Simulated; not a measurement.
# PrB2Pt3, PBEsol: a self-consistent calculation at fixed positions

Program: an electronic-structure code (development build), plane waves with its own PAW datasets. The cell is a known structure type with other elements put in, at an estimated volume. It was generated, and needn't be a real material.

## Input

Lengths are in Å, energies in eV and positions fractional. Keys for the starting density, mixing and convergence are left out.

```yaml
crystal:
  lattice:
    - [2.852662, 4.940953, 0.0]
    - [-2.852662, 4.940953, 0.0]
    - [0.0, 0.0, 3.14138]
  atoms:
    - { symbol: Pr, position: [0.0, 0.0, 0.0] }
    - { symbol: B, position: [0.3333, 0.3334, 0.0] }
    - { symbol: B, position: [0.6666, 0.6667, 0.0] }
    - { symbol: Pt, position: [0.5, 0.5, 0.5] }
    - { symbol: Pt, position: [0.5, 0.0, 0.5] }
    - { symbol: Pt, position: [0.0, 0.5, 0.5] }
kpoints:
  mp_grid: { grid: [4, 4, 6], shift: [0.0, 0.0, 0.5] }
magnetization:
  spin_polarized: false
scf:
  occupations: { method: fermi_dirac }
  lower_state_search: "off"
hamiltonian:
  pseudopotentials: { kind: paw }
  xc: pbesol
basis:
  ecutwfc: 420
```

## Result

- Free energy: -44300.9916 eV per cell, -7383.4986 eV per atom (its zero depends on the PAW datasets)
- Energy extrapolated to zero smearing: -44300.7186 eV per cell
- Valence electrons: 73
- k-points at the start of the run: 21
- Spin: not polarised

Electrons near each atom are the smooth valence density's integral over a sphere (radii in Å: Pr 1.40, B 1.15, Pt 1.40). The spheres may overlap, only waves up to 11 Å⁻¹ are summed, and the values aren't ionic charges.

| Atom | Electrons |
|---|---|
| Pr 1 | 10.48 |
| B 2 | 2.87 |
| B 3 | 2.87 |
| Pt 4 | 17.19 |
| Pt 5 | 17.19 |
| Pt 6 | 17.19 |

Long-wave Fourier components of the smooth valence density, as its integral over the cell times exp(-iG·r), in electrons:

| h k l | d, Å | Re | Im |
|---|---|---|---|
| 0 1 0 | 4.941 | -7.74 | 0.00 |
| 1 0 0 | 4.941 | -7.74 | 0.00 |
| 1 1 0 | 4.941 | -7.74 | 0.00 |
| 0 0 1 | 3.141 | -25.1 | 0.00 |
| 1 -1 0 | 2.853 | -2.85 | 0.00 |
| 1 2 0 | 2.853 | -2.85 | 0.00 |
| 2 1 0 | 2.853 | -2.85 | 0.00 |
| 0 1 1 | 2.651 | 13.0 | 0.00 |
| 0 1 -1 | 2.651 | 13.0 | 0.00 |
| 1 0 1 | 2.651 | 13.0 | 0.00 |
| 1 0 -1 | 2.651 | 13.0 | 0.00 |
| 1 1 1 | 2.651 | 13.0 | 0.00 |
| 1 1 -1 | 2.651 | 13.0 | 0.00 |
| 0 2 0 | 2.470 | 29.4 | 0.00 |

This state isn't known to be the ground state.
